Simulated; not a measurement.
# Li2Zn2P2Pt2In4, r2SCAN: a self-consistent calculation at fixed positions

Program: an electronic-structure code (development build), plane waves with its own PAW datasets. The cell is a stack of two films. It was generated, and needn't be a real material.

## Input

Lengths are in Å, energies in eV and positions fractional. Keys for the starting density, mixing and convergence are left out.

```yaml
crystal:
  lattice:
    - [4.273241, 0.014585, 0.005867]
    - [-2.149252, -3.699574, 0.040236]
    - [0.019925, -0.169299, 14.747151]
  atoms:
    - { symbol: Li, position: [0.401218, 0.695711, 0.045022] }
    - { symbol: Li, position: [0.953414, 0.949496, 0.267925] }
    - { symbol: Zn, position: [0.581091, 0.261513, 0.159523] }
    - { symbol: Zn, position: [0.331742, 0.700532, 0.365087] }
    - { symbol: P, position: [0.964857, 0.003063, 0.094864] }
    - { symbol: P, position: [0.596446, 0.373426, 0.302526] }
    - { symbol: Pt, position: [0.473102, 0.076906, 0.56027] }
    - { symbol: Pt, position: [0.13652, 0.465886, 0.83029] }
    - { symbol: In, position: [0.1728, 0.436264, 0.643239] }
    - { symbol: In, position: [0.797884, 0.778716, 0.931461] }
    - { symbol: In, position: [0.823093, 0.736256, 0.504279] }
    - { symbol: In, position: [0.38331, 0.070348, 0.771589] }
kpoints:
  mp_grid: { grid: [5, 5, 2], shift: [0.5, 0.0, 0.0] }
magnetization:
  spin_polarized: false
scf:
  occupations: { method: fermi_dirac }
  lower_state_search: "off"
hamiltonian:
  pseudopotentials: { kind: paw }
  xc: r2scan
basis:
  ecutwfc: 500
```

## Result

- Free energy: -56103.6716 eV per cell, -4675.3060 eV per atom (its zero depends on the PAW datasets)
- Energy extrapolated to zero smearing: -56103.6174 eV per cell
- Valence electrons: 128
- k-points at the start of the run: 26
- Spin: not polarised

Electrons near each atom are the smooth valence density's integral over a sphere (radii in Å: Li 1.40, Zn 1.40, P 1.39, Pt 1.40, In 1.40). The spheres may overlap, only waves up to 11 Å⁻¹ are summed, and the values aren't ionic charges.

| Atom | Electrons |
|---|---|
| Li 1 | 3.09 |
| Li 2 | 3.06 |
| Zn 3 | 11.41 |
| Zn 4 | 11.12 |
| P 5 | 4.57 |
| P 6 | 4.70 |
| Pt 7 | 17.21 |
| Pt 8 | 17.20 |
| In 9 | 11.59 |
| In 10 | 11.50 |
| In 11 | 11.65 |
| In 12 | 11.71 |

Long-wave Fourier components of the smooth valence density, as its integral over the cell times exp(-iG·r), in electrons:

| h k l | d, Å | Re | Im |
|---|---|---|---|
| 0 0 1 | 14.744 | -11.7 | 20.3 |
| 0 0 2 | 7.372 | 0.35 | 1.39 |
| 0 0 3 | 4.915 | -20.5 | 10.1 |
| 1 -1 0 | 3.709 | -9.91 | -3.15 |
| 0 1 0 | 3.692 | -2.02 | 1.82 |
| 1 0 0 | 3.687 | -12.2 | -11.3 |
| 0 0 4 | 3.686 | -11.2 | -19.5 |
| 1 -1 -1 | 3.605 | 18.8 | 8.74 |
| 0 1 1 | 3.601 | 0.40 | -6.87 |
| 1 -1 1 | 3.590 | 1.33 | -0.94 |
| 1 0 1 | 3.589 | 27.2 | 17.5 |
| 1 0 -1 | 3.565 | -6.74 | -2.18 |
| 0 1 -1 | 3.562 | -10.2 | -0.18 |
| 0 1 2 | 3.332 | -15.1 | 8.71 |

This state isn't known to be the ground state.
